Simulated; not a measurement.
# Yb2Ti2Si2, a composed functional: a self-consistent calculation at fixed positions

Program: an electronic-structure code (development build), plane waves with its own PAW datasets. The cell is a known structure type with other elements put in, at an estimated volume. It was generated, and needn't be a real material.

## Input

Lengths are in Å, energies in eV and positions fractional. Keys for the starting density, mixing and convergence are left out.

```yaml
crystal:
  lattice:
    - [2.0791463, 3.60118243, 0.0]
    - [-2.0791463, 3.60118243, 0.0]
    - [0.0, 0.0, 7.19898096]
  atoms:
    - { symbol: Yb, position: [0.0, 0.0, 0.0] }
    - { symbol: Yb, position: [0.0, 0.0, 0.5] }
    - { symbol: Ti, position: [0.3333, 0.3334, 0.25] }
    - { symbol: Ti, position: [0.6666, 0.6667, 0.75] }
    - { symbol: Si, position: [0.3333, 0.3334, 0.75] }
    - { symbol: Si, position: [0.6666, 0.6667, 0.25] }
kpoints:
  mp_grid: { grid: [5, 5, 3], shift: [0.0, 0.0, 0.5] }
magnetization:
  spin_polarized: false
scf:
  occupations: { method: fermi_dirac }
  lower_state_search: standard
hamiltonian:
  pseudopotentials: { kind: paw }
  xc: { exchange: r2scan, correlation: pbesol }
basis:
  ecutwfc: 500
```

## Result

- Free energy: -33933.6391 eV per cell, -5655.6065 eV per atom (its zero depends on the PAW datasets)
- Energy extrapolated to zero smearing: -33933.4791 eV per cell
- Valence electrons: 80
- k-points at the start of the run: 18
- Spin: not polarised

Electrons near each atom are the smooth valence density's integral over a sphere (radii in Å: Yb 1.40, Ti 1.40, Si 1.40). The spheres may overlap, only waves up to 11 Å⁻¹ are summed, and the values aren't ionic charges.

| Atom | Electrons |
|---|---|
| Yb 1 | 22.22 |
| Yb 2 | 22.22 |
| Ti 3 | 11.20 |
| Ti 4 | 11.20 |
| Si 5 | 3.81 |
| Si 6 | 3.81 |

Long-wave Fourier components of the smooth valence density, as its integral over the cell times exp(-iG·r), in electrons:

| h k l | d, Å | Re | Im |
|---|---|---|---|
| 0 1 0 | 3.601 | 26.2 | 0.00 |
| 1 0 0 | 3.601 | 26.2 | 0.00 |
| 1 1 0 | 3.601 | 26.2 | 0.00 |
| 0 0 2 | 3.599 | 15.9 | 0.00 |
| 0 1 1 | 3.221 | -10.9 | 0.00 |
| 0 1 -1 | 3.221 | 10.9 | 0.00 |
| 1 0 1 | 3.221 | -10.9 | 0.00 |
| 1 0 -1 | 3.221 | 10.9 | 0.00 |
| 1 1 1 | 3.221 | 10.9 | 0.00 |
| 1 1 -1 | 3.221 | -10.9 | 0.00 |
| 0 1 2 | 2.546 | 36.4 | 0.00 |
| 0 1 -2 | 2.546 | 36.4 | 0.00 |
| 1 0 2 | 2.546 | 36.4 | 0.00 |
| 1 0 -2 | 2.546 | 36.4 | 0.00 |

This state isn't known to be the ground state.
